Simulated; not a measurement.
# Ru2Zn6, PBE: a self-consistent calculation at fixed positions

Program: an electronic-structure code (development build), plane waves with its own PAW datasets. The cell is strained, with displaced atoms. It was generated, and needn't be a real material.

## Input

Lengths are in Å, energies in eV and positions fractional. Keys for the starting density, mixing and convergence are left out.

```yaml
crystal:
  lattice:
    - [-0.009803, 3.666702, 0.014856]
    - [3.722341, -0.009803, 0.063179]
    - [1.725928, 1.797801, -7.738992]
  atoms:
    - { symbol: Ru, position: [0.06889, 0.09743, 0.783123] }
    - { symbol: Ru, position: [0.907373, 0.896456, 0.220181] }
    - { symbol: Zn, position: [0.489474, 0.99503, 0.009304] }
    - { symbol: Zn, position: [0.008884, 0.547956, 0.987549] }
    - { symbol: Zn, position: [0.71005, 0.264233, 0.529132] }
    - { symbol: Zn, position: [0.274115, 0.761178, 0.489629] }
    - { symbol: Zn, position: [0.611138, 0.772576, 0.708899] }
    - { symbol: Zn, position: [0.338283, 0.406159, 0.276958] }
kpoints:
  mp_grid: { grid: [5, 5, 3], shift: [0.0, 0.0, 0.5] }
magnetization:
  spin_polarized: false
scf:
  occupations: { method: fermi_dirac }
  lower_state_search: "off"
hamiltonian:
  pseudopotentials: { kind: paw }
  xc: pbe
basis:
  ecutwfc: 420
```

## Result

- Free energy: -31670.0566 eV per cell, -3958.7571 eV per atom (its zero depends on the PAW datasets)
- Energy extrapolated to zero smearing: -31670.0011 eV per cell
- Valence electrons: 104
- k-points at the start of the run: 38
- Spin: not polarised

Electrons near each atom are the smooth valence density's integral over a sphere (radii in Å: Ru 1.40, Zn 1.40). The spheres may overlap, only waves up to 11 Å⁻¹ are summed, and the values aren't ionic charges.

| Atom | Electrons |
|---|---|
| Ru 1 | 15.43 |
| Ru 2 | 15.25 |
| Zn 3 | 11.88 |
| Zn 4 | 11.84 |
| Zn 5 | 11.83 |
| Zn 6 | 11.66 |
| Zn 7 | 12.13 |
| Zn 8 | 11.63 |

Long-wave Fourier components of the smooth valence density, as the integral over the cell of the density times exp(-iG·r), in electrons:

| h k l | d, Å | Re | Im |
|---|---|---|---|
| 0 0 1 | 7.774 | 1.20 | 1.27 |
| 0 0 2 | 3.887 | -1.80 | -2.90 |
| 0 1 0 | 3.647 | 12.2 | 7.49 |
| 0 1 1 | 3.591 | 6.27 | 9.02 |
| 1 0 0 | 3.575 | 3.94 | -1.77 |
| 1 0 1 | 3.562 | 5.05 | -1.18 |
| 0 1 -1 | 3.072 | 4.08 | -5.87 |
| 1 0 -1 | 3.005 | 14.3 | -0.40 |
| 1 0 2 | 2.982 | 3.64 | 4.35 |
| 0 1 2 | 2.975 | -2.89 | -4.41 |
| 1 -1 0 | 2.619 | -2.59 | 6.58 |
| 1 1 1 | 2.604 | -0.31 | -0.71 |
| 0 0 3 | 2.591 | 0.80 | 4.51 |
| 1 -1 1 | 2.495 | -3.85 | -6.22 |

This state isn't known to be the ground state.
